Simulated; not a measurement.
# Cd3Nb, a composed functional: a self-consistent calculation at fixed positions

Program: an electronic-structure code (development build), plane waves with its own PAW datasets. The cell is a known structure type with other elements put in, at an estimated volume. It was generated, and needn't be a real material.

## Input

Lengths are in Å, energies in eV and positions fractional. Keys for the starting density, mixing and convergence are left out.

```yaml
crystal:
  lattice:
    - [4.5643946, 0.0, 0.0]
    - [0.0, 4.5643946, 0.0]
    - [0.0, 0.0, 4.5643946]
  atoms:
    - { symbol: Cd, position: [0.0, 0.5, 0.5] }
    - { symbol: Cd, position: [0.5, 0.0, 0.5] }
    - { symbol: Cd, position: [0.5, 0.5, 0.0] }
    - { symbol: Nb, position: [0.0, 0.0, 0.0] }
kpoints:
  mp_grid: { grid: [4, 4, 4], shift: [0.5, 0.5, 0.5] }
magnetization:
  spin_polarized: false
scf:
  occupations: { method: fermi_dirac }
  lower_state_search: "off"
hamiltonian:
  pseudopotentials: { kind: paw }
  xc:
    exchange: { pbe: { weight: 1.0, kappa: 1.011, mu: 0.2565 } }
    correlation: { pbe: { weight: 1.0, beta: 0.0429 } }
basis:
  ecutwfc: 420
```

## Result

- Free energy: -29483.8072 eV per cell, -7370.9518 eV per atom (its zero depends on the PAW datasets)
- Energy extrapolated to zero smearing: -29483.7618 eV per cell
- Valence electrons: 73
- k-points at the start of the run: 4
- Spin: not polarised

Electrons near each atom are the smooth valence density's integral over a sphere (radii in Å: Cd 1.40, Nb 1.40). The spheres may overlap, only waves up to 11 Å⁻¹ are summed, and the values aren't ionic charges.

| Atom | Electrons |
|---|---|
| Cd 1 | 18.71 |
| Cd 2 | 18.71 |
| Cd 3 | 18.71 |
| Nb 4 | 10.95 |

Long-wave Fourier components of the smooth valence density, as its integral over the cell times exp(-iG·r), in electrons:

| h k l | d, Å | Re | Im |
|---|---|---|---|
| 0 0 1 | 4.564 | -7.02 | 0.00 |
| 0 1 0 | 4.564 | -7.02 | 0.00 |
| 1 0 0 | 4.564 | -7.02 | 0.00 |
| 0 1 1 | 3.228 | -6.94 | 0.00 |
| 0 1 -1 | 3.228 | -6.94 | 0.00 |
| 1 0 1 | 3.228 | -6.94 | 0.00 |
| 1 0 -1 | 3.228 | -6.94 | 0.00 |
| 1 1 0 | 3.228 | -6.94 | 0.00 |
| 1 -1 0 | 3.228 | -6.94 | 0.00 |
| 1 1 1 | 2.635 | 42.3 | 0.00 |
| 1 1 -1 | 2.635 | 42.3 | 0.00 |
| 1 -1 1 | 2.635 | 42.3 | 0.00 |
| 1 -1 -1 | 2.635 | 42.3 | 0.00 |
| 0 0 2 | 2.282 | 36.8 | 0.00 |

This state isn't known to be the ground state.
